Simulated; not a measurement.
# O6W2, r2SCAN: a self-consistent calculation at fixed positions

Program: an electronic-structure code (development build), plane waves with its own PAW datasets. The cell is strained, with displaced atoms. It was generated, and needn't be a real material.

## Input

Lengths are in Å, energies in eV and positions fractional. Keys for the starting density, mixing and convergence are left out.

```yaml
crystal:
  lattice:
    - [5.50512912, -0.04077948, 0.00769652]
    - [-0.04077948, 5.58738615, 0.05458079]
    - [0.00518594, 0.03677673, 3.71706688]
  atoms:
    - { symbol: O, position: [0.24195386, 0.25977672, 0.46339221] }
    - { symbol: O, position: [0.75259507, 0.73760895, 0.4860115] }
    - { symbol: W, position: [0.23884535, 0.23806952, 0.88740595], spin: 1.0 }
    - { symbol: W, position: [0.74820611, 0.74740387, 0.05719431], spin: 1.0 }
    - { symbol: O, position: [0.00691492, 0.99205839, 0.01108904] }
    - { symbol: O, position: [0.47879098, 0.99557557, 0.00017877] }
    - { symbol: O, position: [0.52314813, 0.49273158, 0.98790612] }
    - { symbol: O, position: [0.9935014, 0.49633546, 0.98635418] }
kpoints:
  mp_grid: { grid: [3, 3, 5], shift: [0.5, 0.5, 0.0] }
magnetization:
  spin_polarized: true
scf:
  occupations: { method: cold, width: 0.1267 }
hamiltonian:
  pseudopotentials: { kind: paw }
  xc: r2scan
basis:
  ecutwfc: 500
```

## Result

- Free energy: -24206.1427 eV per cell, -3025.7678 eV per atom (its zero depends on the PAW datasets)
- Energy extrapolated to zero smearing: -24206.1427 eV per cell
- Valence electrons: 64
- k-points at the start of the run: 23
- Spin: collinear, with every site's spin moment under 0.01 μB

Electrons near each atom are the smooth valence density's integral over a sphere (radii in Å: O 0.95, W 1.40). The spheres may overlap, only waves up to 11 Å⁻¹ are summed, and the values aren't ionic charges.

| Atom | Electrons |
|---|---|
| O 1 | 6.10 |
| O 2 | 6.08 |
| W 3 | 13.79 |
| W 4 | 13.84 |
| O 5 | 5.79 |
| O 6 | 5.73 |
| O 7 | 5.73 |
| O 8 | 5.72 |

Long-wave Fourier components of the smooth valence density, as the integral over the cell of the density times exp(-iG·r), in electrons:

| h k l | d, Å | Re | Im |
|---|---|---|---|
| 0 1 0 | 5.586 | -0.18 | 0.10 |
| 1 0 0 | 5.505 | 1.09 | 0.10 |
| 1 -1 0 | 3.950 | 27.9 | -2.12 |
| 1 1 0 | 3.892 | -27.7 | -3.46 |
| 0 0 1 | 3.716 | 24.8 | 1.42 |
| 0 1 1 | 3.123 | 7.81 | 0.69 |
| 1 0 1 | 3.084 | 6.74 | 1.27 |
| 1 0 -1 | 3.076 | -6.55 | 1.18 |
| 0 1 -1 | 3.067 | -5.78 | 1.80 |
| 0 2 0 | 2.793 | -4.33 | -0.15 |
| 2 0 0 | 2.752 | -4.61 | -1.48 |
| 1 -1 -1 | 2.723 | 2.30 | -2.05 |
| 1 1 1 | 2.709 | -1.73 | -2.86 |
| 1 -1 1 | 2.691 | 2.45 | -1.59 |

This state isn't known to be the ground state.
